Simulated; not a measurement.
# Sr3Sb3Na3, r2SCAN0: a self-consistent calculation at fixed positions

Program: an electronic-structure code (development build), plane waves with its own PAW datasets. The cell is a known structure type with other elements put in, at an estimated volume. It was generated, and needn't be a real material.

## Input

Lengths are in Å, energies in eV and positions fractional. Keys for the starting density, mixing and convergence are left out.

```yaml
crystal:
  lattice:
    - [4.097106, 7.096392, 0.0]
    - [-4.097106, 7.096392, 0.0]
    - [0.0, 0.0, 4.798884]
  atoms:
    - { symbol: Sr, position: [0.58365, 0.41635, 0.5] }
    - { symbol: Sr, position: [0.41635, 0.0, 0.5] }
    - { symbol: Sr, position: [0.0, 0.58365, 0.5] }
    - { symbol: Sb, position: [0.0, 0.0, 0.5] }
    - { symbol: Sb, position: [0.33333, 0.33334, 0.0] }
    - { symbol: Sb, position: [0.66667, 0.66666, 0.0] }
    - { symbol: Na, position: [0.24098, 0.75902, 0.0] }
    - { symbol: Na, position: [0.75902, 0.0, 0.0] }
    - { symbol: Na, position: [0.0, 0.24098, 0.0] }
kpoints:
  mp_grid: { grid: [2, 2, 2], shift: [0, 0, 0] }
magnetization:
  spin_polarized: false
scf:
  occupations: { method: fermi_dirac }
hamiltonian:
  pseudopotentials: { kind: paw }
  xc: r2scan0
basis:
  ecutwfc: 500
```

## Result

The hybrid ran on the mesh above. Its free energy and density were then corrected to a 3×3×4 mesh, by adding the change that an r2SCAN run showed between the two meshes.

- Free energy: -34636.5995 eV per cell, -3848.5111 eV per atom (its zero depends on the PAW datasets)
- Valence electrons: 102
- k-points at the start of the run: 4
- Spin: not polarised

Electrons near each atom are the smooth valence density's integral over a sphere (radii in Å: Sr 1.40, Sb 1.40, Na 1.40). The spheres may overlap, only waves up to 11 Å⁻¹ are summed, and the values aren't ionic charges.

| Atom | Electrons |
|---|---|
| Sr 1 | 7.97 |
| Sr 2 | 7.97 |
| Sr 3 | 7.97 |
| Sb 4 | 13.23 |
| Sb 5 | 13.24 |
| Sb 6 | 13.24 |
| Na 7 | 8.33 |
| Na 8 | 8.33 |
| Na 9 | 8.33 |

Long-wave Fourier components of the smooth valence density, as its integral over the cell times exp(-iG·r), in electrons:

| h k l | d, Å | Re | Im |
|---|---|---|---|
| 0 1 0 | 7.096 | 3.20 | 0.00 |
| 1 0 0 | 7.096 | 3.20 | 0.00 |
| 1 1 0 | 7.096 | 3.20 | 0.00 |
| 0 0 1 | 4.799 | 14.7 | 0.00 |
| 1 -1 0 | 4.097 | 19.6 | 2.34 |
| 1 2 0 | 4.097 | 19.6 | 2.34 |
| 2 1 0 | 4.097 | 19.6 | -2.34 |
| 0 1 1 | 3.975 | -9.42 | 0.00 |
| 0 1 -1 | 3.975 | -9.42 | 0.00 |
| 1 0 1 | 3.975 | -9.42 | 0.00 |
| 1 0 -1 | 3.975 | -9.42 | 0.00 |
| 1 1 1 | 3.975 | -9.42 | 0.00 |
| 1 1 -1 | 3.975 | -9.42 | 0.00 |
| 0 2 0 | 3.548 | 3.93 | 0.00 |

This state isn't known to be the ground state.
